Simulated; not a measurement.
# Pd6Ag2, r2SCAN: a self-consistent calculation at fixed positions

Program: an electronic-structure code (development build), plane waves with its own PAW datasets. The cell is a known structure type with other elements put in, at an estimated volume. It was generated, and needn't be a real material.

## Input

Lengths are in Å, energies in eV and positions fractional. Keys for the starting density, mixing and convergence are left out.

```yaml
crystal:
  lattice:
    - [0.0, 0.0, 6.06034]
    - [4.879785, -3.455457, 3.03017]
    - [4.879785, 3.455457, -3.03017]
  atoms:
    - { symbol: Pd, position: [0.5, 0.0, 0.5] }
    - { symbol: Pd, position: [0.0, 0.0, 0.5] }
    - { symbol: Pd, position: [0.5, 0.5, 0.0] }
    - { symbol: Pd, position: [0.0, 0.5, 0.0] }
    - { symbol: Ag, position: [0.5, 0.0, 0.0] }
    - { symbol: Pd, position: [0.5, 0.5, 0.5] }
    - { symbol: Pd, position: [0.0, 0.5, 0.5] }
    - { symbol: Ag, position: [0.0, 0.0, 0.0] }
kpoints:
  mp_grid: { grid: [4, 3, 3], shift: [0.0, 0.5, 0.5] }
magnetization:
  spin_polarized: false
scf:
  occupations: { method: fermi_dirac }
  lower_state_search: "off"
hamiltonian:
  pseudopotentials: { kind: paw }
  xc: r2scan
basis:
  ecutwfc: 500
```

## Result

- Free energy: -57114.1260 eV per cell, -7139.2657 eV per atom (its zero depends on the PAW datasets)
- Energy extrapolated to zero smearing: -57113.9583 eV per cell
- Valence electrons: 146
- k-points at the start of the run: 14
- Spin: not polarised

Electrons near each atom are the smooth valence density's integral over a sphere (radii in Å: Pd 1.40, Ag 1.40). The spheres may overlap, only waves up to 11 Å⁻¹ are summed, and the values aren't ionic charges.

| Atom | Electrons |
|---|---|
| Pd 1 | 16.88 |
| Pd 2 | 16.88 |
| Pd 3 | 16.88 |
| Pd 4 | 16.88 |
| Ag 5 | 17.79 |
| Pd 6 | 16.86 |
| Pd 7 | 16.86 |
| Ag 8 | 17.79 |

Long-wave Fourier components of the smooth valence density, as its integral over the cell times exp(-iG·r), in electrons:

| h k l | d, Å | Re | Im |
|---|---|---|---|
| 0 0 1 | 5.640 | 1.87 | 0.00 |
| 0 1 0 | 5.640 | 1.87 | 0.00 |
| 0 1 1 | 4.880 | 1.84 | 0.00 |
| 0 1 -1 | 3.455 | 1.90 | 0.00 |
| 2 1 -1 | 3.030 | 1.93 | 0.00 |
| 0 1 2 | 2.943 | 1.94 | 0.00 |
| 0 2 1 | 2.943 | 1.94 | 0.00 |
| 0 0 2 | 2.820 | 90.6 | 0.00 |
| 0 2 0 | 2.820 | 90.6 | 0.00 |
| 2 0 -1 | 2.669 | 1.98 | 0.00 |
| 2 1 0 | 2.669 | 1.98 | 0.00 |
| 2 1 -2 | 2.669 | 1.95 | 0.00 |
| 2 2 -1 | 2.669 | 1.95 | 0.00 |
| 2 0 -2 | 2.574 | 83.5 | 0.00 |

This state isn't known to be the ground state.
